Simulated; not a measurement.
# Al4, PBE: a self-consistent calculation at fixed positions

Program: an electronic-structure code (development build), plane waves with its own PAW datasets. The cell is strained, with displaced atoms. It was generated, and needn't be a real material.

## Input

Lengths are in Å, energies in eV and positions fractional. Keys for the starting density, mixing and convergence are left out.

```yaml
crystal:
  lattice:
    - [-1.890873, 1.984107, 3.992326]
    - [1.95777, -2.070805, 4.069124]
    - [1.943885, 2.04702, -0.00495]
  atoms:
    - { symbol: Al, position: [0.006119, 0.999386, 0.991978] }
    - { symbol: Al, position: [0.00253, 0.498145, 0.49285] }
    - { symbol: Al, position: [0.506739, 0.000806, 0.496405] }
    - { symbol: Al, position: [0.510586, 0.500039, 0.000252] }
kpoints:
  mp_grid: { grid: [4, 4, 6], shift: [0.5, 0.0, 0.5] }
magnetization:
  spin_polarized: false
scf:
  occupations: { method: gaussian, width: 0.0574 }
  lower_state_search: "off"
hamiltonian:
  pseudopotentials: { kind: paw }
  xc: pbe
basis:
  ecutwfc: 420
```

## Result

- Free energy: -2149.9526 eV per cell, -537.4882 eV per atom (its zero depends on the PAW datasets)
- Energy extrapolated to zero smearing: -2149.9508 eV per cell
- Valence electrons: 12
- k-points at the start of the run: 48
- Spin: not polarised

Electrons near each atom are the smooth valence density's integral over a sphere (radii in Å: Al 1.40). The spheres may overlap, only waves up to 11 Å⁻¹ are summed, and the values aren't ionic charges.

| Atom | Electrons |
|---|---|
| Al 1 | 2.21 |
| Al 2 | 2.21 |
| Al 3 | 2.21 |
| Al 4 | 2.21 |

Long-wave Fourier components of the smooth valence density, as its integral over the cell times exp(-iG·r), in electrons:

| h k l | d, Å | Re | Im |
|---|---|---|---|
| 0 1 0 | 4.648 | 0.00 | -0.02 |
| 1 0 0 | 4.531 | 0.00 | 0.09 |
| 1 1 0 | 4.030 | 0.00 | -0.06 |
| 0 2 0 | 2.324 | 0.03 | 0.00 |
| 1 1 1 | 2.307 | -0.03 | 0.00 |
| 2 0 0 | 2.266 | -0.15 | 0.01 |
| 1 -1 1 | 2.037 | -0.57 | 0.01 |
| 2 2 0 | 2.015 | -0.60 | 0.05 |
| 1 -1 -1 | 1.934 | -0.68 | 0.05 |
| 2 1 1 | 1.844 | 0.00 | -0.03 |
| 2 -1 1 | 1.554 | 0.00 | -0.02 |
| 3 2 0 | 1.538 | 0.00 | -0.02 |
| 1 3 -1 | 1.448 | -0.34 | 0.02 |
| 3 1 1 | 1.417 | -0.32 | 0.03 |

This state isn't known to be the ground state.
